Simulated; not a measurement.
# O12Ba, r2SCAN: a self-consistent calculation at fixed positions

Program: an electronic-structure code (development build), plane waves with its own PAW datasets. The system is an isolated atom, molecule or cluster in a periodic box.

## Input

Lengths are in Å, energies in eV and positions fractional. Keys for the starting density, mixing and convergence are left out.

```yaml
crystal:
  lattice:
    - [12.761573, 0.0, 0.0]
    - [0.0, 12.515543, 0.0]
    - [0.0, 0.0, 12.758268]
  atoms:
    - { symbol: O, position: [0.643112805, 0.637822419, 0.399233703] }
    - { symbol: O, position: [0.563256045, 0.448021387, 0.291952539] }
    - { symbol: O, position: [0.70812306, 0.43189355, 0.472395829] }
    - { symbol: O, position: [0.581396287, 0.700898184, 0.590290863] }
    - { symbol: Ba, position: [0.50754545, 0.502185511, 0.503283885] }
    - { symbol: O, position: [0.583457136, 0.297614646, 0.573780881] }
    - { symbol: O, position: [0.427313172, 0.306773483, 0.403963753] }
    - { symbol: O, position: [0.429350442, 0.550336629, 0.708047461] }
    - { symbol: O, position: [0.65190688, 0.481299228, 0.680568473] }
    - { symbol: O, position: [0.358802416, 0.362500952, 0.620403778] }
    - { symbol: O, position: [0.436416985, 0.702385354, 0.428580452] }
    - { symbol: O, position: [0.29187694, 0.558248301, 0.545910751] }
    - { symbol: O, position: [0.35943311, 0.508949689, 0.332462006] }
kpoints:
  mp_grid: { grid: [1, 1, 1], shift: [0.0, 0.0, 0.0] }
magnetization:
  spin_polarized: false
scf:
  occupations: { method: fermi_dirac }
  lower_state_search: "off"
hamiltonian:
  pseudopotentials: { kind: paw }
  xc: r2scan
basis:
  ecutwfc: 500
```

## Result

- Free energy: -12714.7406 eV per cell, -978.0570 eV per atom (its zero depends on the PAW datasets)
- Energy extrapolated to zero smearing: -12713.9582 eV per cell
- Valence electrons: 82
- k-points at the start of the run: 1
- Spin: not polarised

Electrons near each atom are the smooth valence density's integral over a sphere (radii in Å: O 0.95, Ba 1.40). The spheres may overlap, only waves up to 11 Å⁻¹ are summed, and the values aren't ionic charges.

| Atom | Electrons |
|---|---|
| O 1 | 5.06 |
| O 2 | 5.05 |
| O 3 | 5.06 |
| O 4 | 5.05 |
| Ba 5 | 7.34 |
| O 6 | 5.05 |
| O 7 | 5.05 |
| O 8 | 5.05 |
| O 9 | 5.05 |
| O 10 | 5.04 |
| O 11 | 5.05 |
| O 12 | 5.05 |
| O 13 | 5.05 |

Long-wave Fourier components of the smooth valence density, as its integral over the cell times exp(-iG·r), in electrons:

| h k l | d, Å | Re | Im |
|---|---|---|---|
| 1 0 0 | 12.762 | -58.3 | 1.43 |
| 0 0 1 | 12.758 | -58.4 | 1.52 |
| 0 1 0 | 12.515 | -57.7 | -0.54 |
| 1 0 1 | 9.023 | 40.1 | -1.65 |
| 1 0 -1 | 9.023 | 41.2 | -1.43 |
| 1 1 0 | 8.935 | 38.8 | -0.39 |
| 1 -1 0 | 8.935 | 39.6 | -0.43 |
| 0 1 1 | 8.934 | 39.6 | -1.39 |
| 0 1 -1 | 8.934 | 38.0 | 1.03 |
| 1 1 1 | 7.319 | -25.2 | 1.50 |
| 1 1 -1 | 7.319 | -24.7 | 0.47 |
| 1 -1 1 | 7.319 | -26.3 | -0.34 |
| 1 -1 -1 | 7.319 | -24.2 | 0.36 |
| 2 0 0 | 6.381 | 12.8 | -1.30 |

This state isn't known to be the ground state.
